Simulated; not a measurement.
# Si2I6Pb, r2SCAN: a self-consistent calculation at fixed positions

Program: an electronic-structure code (development build), plane waves with its own PAW datasets. The cell is a slab in vacuum. It was generated, and needn't be a real material.

## Input

Lengths are in Å, energies in eV and positions fractional. Keys for the starting density, mixing and convergence are left out.

```yaml
crystal:
  lattice:
    - [10.299253, 0.0, 0.0]
    - [2.543474, -6.769234, 0.0]
    - [0.0, 0.0, 14.558139]
  atoms:
    - { symbol: Si, position: [0.361066, 0.567978, 0.106916] }
    - { symbol: I, position: [0.944073, 0.391348, 0.261326] }
    - { symbol: I, position: [0.208825, 0.341968, 0.0545] }
    - { symbol: I, position: [0.123069, 0.910848, 0.134015] }
    - { symbol: I, position: [0.358849, 0.381625, 0.274934] }
    - { symbol: I, position: [0.615736, 0.338777, 0.073594] }
    - { symbol: I, position: [0.475113, 0.814466, 0.185767] }
    - { symbol: Pb, position: [0.80415, 0.860473, 0.157804] }
    - { symbol: Si, position: [0.21317, 0.14753, 0.209341] }
kpoints:
  mp_grid: { grid: [2, 3, 1], shift: [0.0, 0.0, 0.0] }
magnetization:
  spin_polarized: false
scf:
  occupations: { method: fermi_dirac }
  lower_state_search: "off"
hamiltonian:
  pseudopotentials: { kind: paw }
  xc: r2scan
basis:
  ecutwfc: 500
```

## Result

- Free energy: -58366.2356 eV per cell, -6485.1373 eV per atom (its zero depends on the PAW datasets)
- Energy extrapolated to zero smearing: -58366.1902 eV per cell
- Valence electrons: 124
- k-points at the start of the run: 4
- Spin: not polarised

Electrons near each atom are the smooth valence density's integral over a sphere (radii in Å: Si 1.40, I 1.40, Pb 1.40). The spheres may overlap, only waves up to 11 Å⁻¹ are summed, and the values aren't ionic charges.

| Atom | Electrons |
|---|---|
| Si 1 | 3.02 |
| I 2 | 15.06 |
| I 3 | 15.13 |
| I 4 | 15.18 |
| I 5 | 15.10 |
| I 6 | 15.11 |
| I 7 | 15.11 |
| Pb 8 | 11.70 |
| Si 9 | 3.09 |

Long-wave Fourier components of the smooth valence density, as its integral over the cell times exp(-iG·r), in electrons:

| h k l | d, Å | Re | Im |
|---|---|---|---|
| 0 0 1 | 14.558 | 55.4 | -90.6 |
| 1 0 0 | 9.641 | -4.52 | -19.4 |
| 1 0 1 | 8.038 | -16.3 | -6.02 |
| 1 0 -1 | 8.038 | 8.19 | -9.93 |
| 0 0 2 | 7.279 | -27.9 | -57.0 |
| 1 1 0 | 6.772 | -2.67 | 2.31 |
| 0 1 0 | 6.769 | -13.9 | -15.6 |
| 1 1 1 | 6.141 | 3.38 | 9.25 |
| 1 1 -1 | 6.141 | 10.0 | 0.31 |
| 0 1 1 | 6.138 | -3.66 | 2.62 |
| 0 1 -1 | 6.138 | 5.73 | -12.7 |
| 1 0 2 | 5.809 | -5.82 | 4.44 |
| 1 0 -2 | 5.809 | 1.47 | -2.44 |
| 1 1 2 | 4.958 | 9.63 | 1.23 |

This state isn't known to be the ground state.
